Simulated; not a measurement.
# BiAuK2Br6, r2SCAN: a self-consistent calculation at fixed positions

Program: an electronic-structure code (development build), plane waves with its own PAW datasets. The cell is a known structure type with other elements put in, then strained and with its atoms displaced. It was generated, and needn't be a real material.

## Input

Lengths are in Å, energies in eV and positions fractional. Keys for the starting density, mixing and convergence are left out.

```yaml
crystal:
  lattice:
    - [-0.001691, 5.524836, 5.508837]
    - [5.511182, -0.005348, 5.512494]
    - [5.505404, 5.522715, 0.00043]
  atoms:
    - { symbol: Bi, position: [0.006695, 0.986692, 0.991278] }
    - { symbol: Au, position: [0.458894, 0.503516, 0.528159] }
    - { symbol: K, position: [0.228045, 0.214083, 0.264762] }
    - { symbol: K, position: [0.759587, 0.731451, 0.740155] }
    - { symbol: Br, position: [0.248813, 0.756532, 0.227029] }
    - { symbol: Br, position: [0.227762, 0.739262, 0.757817] }
    - { symbol: Br, position: [0.751348, 0.260414, 0.753225] }
    - { symbol: Br, position: [0.734447, 0.249421, 0.251891] }
    - { symbol: Br, position: [0.267324, 0.252193, 0.725142] }
    - { symbol: Br, position: [0.746651, 0.736709, 0.248728] }
kpoints:
  mp_grid: { grid: [3, 3, 3], shift: [0.5, 0.0, 0.0] }
magnetization:
  spin_polarized: false
scf:
  occupations: { method: fermi_dirac, width: 0.0823 }
  lower_state_search: "off"
hamiltonian:
  pseudopotentials: { kind: paw }
  xc: r2scan
basis:
  ecutwfc: 500
```

## Result

- Free energy: -45426.8466 eV per cell, -4542.6847 eV per atom (its zero depends on the PAW datasets)
- Energy extrapolated to zero smearing: -45426.8458 eV per cell
- Valence electrons: 94
- k-points at the start of the run: 14
- Spin: not polarised

Electrons near each atom are the smooth valence density's integral over a sphere (radii in Å: Bi 1.40, Au 1.40, K 1.40, Br 1.40). The spheres may overlap, only waves up to 11 Å⁻¹ are summed, and the values aren't ionic charges.

| Atom | Electrons |
|---|---|
| Bi 1 | 12.71 |
| Au 2 | 17.80 |
| K 3 | 7.76 |
| K 4 | 7.76 |
| Br 5 | 6.16 |
| Br 6 | 6.21 |
| Br 7 | 6.13 |
| Br 8 | 6.09 |
| Br 9 | 6.19 |
| Br 10 | 6.09 |

Long-wave Fourier components of the smooth valence density, as its integral over the cell times exp(-iG·r), in electrons:

| h k l | d, Å | Re | Im |
|---|---|---|---|
| 0 1 0 | 6.374 | -4.67 | 1.43 |
| 1 0 0 | 6.369 | -2.74 | -4.59 |
| 1 1 1 | 6.366 | -5.16 | -0.13 |
| 0 0 1 | 6.365 | -4.95 | 3.59 |
| 1 0 1 | 5.526 | 24.7 | 1.86 |
| 1 1 0 | 5.510 | 24.7 | 2.51 |
| 0 1 1 | 5.509 | 24.3 | -2.50 |
| 1 -1 0 | 3.904 | 26.8 | -0.73 |
| 0 1 -1 | 3.903 | 27.2 | 6.63 |
| 2 1 1 | 3.901 | 26.1 | 9.41 |
| 1 1 2 | 3.899 | 27.2 | 1.89 |
| 1 2 1 | 3.897 | 26.6 | 3.97 |
| 1 0 -1 | 3.895 | 26.2 | 4.93 |
| 1 -1 1 | 3.333 | -5.54 | -1.97 |

This state isn't known to be the ground state.
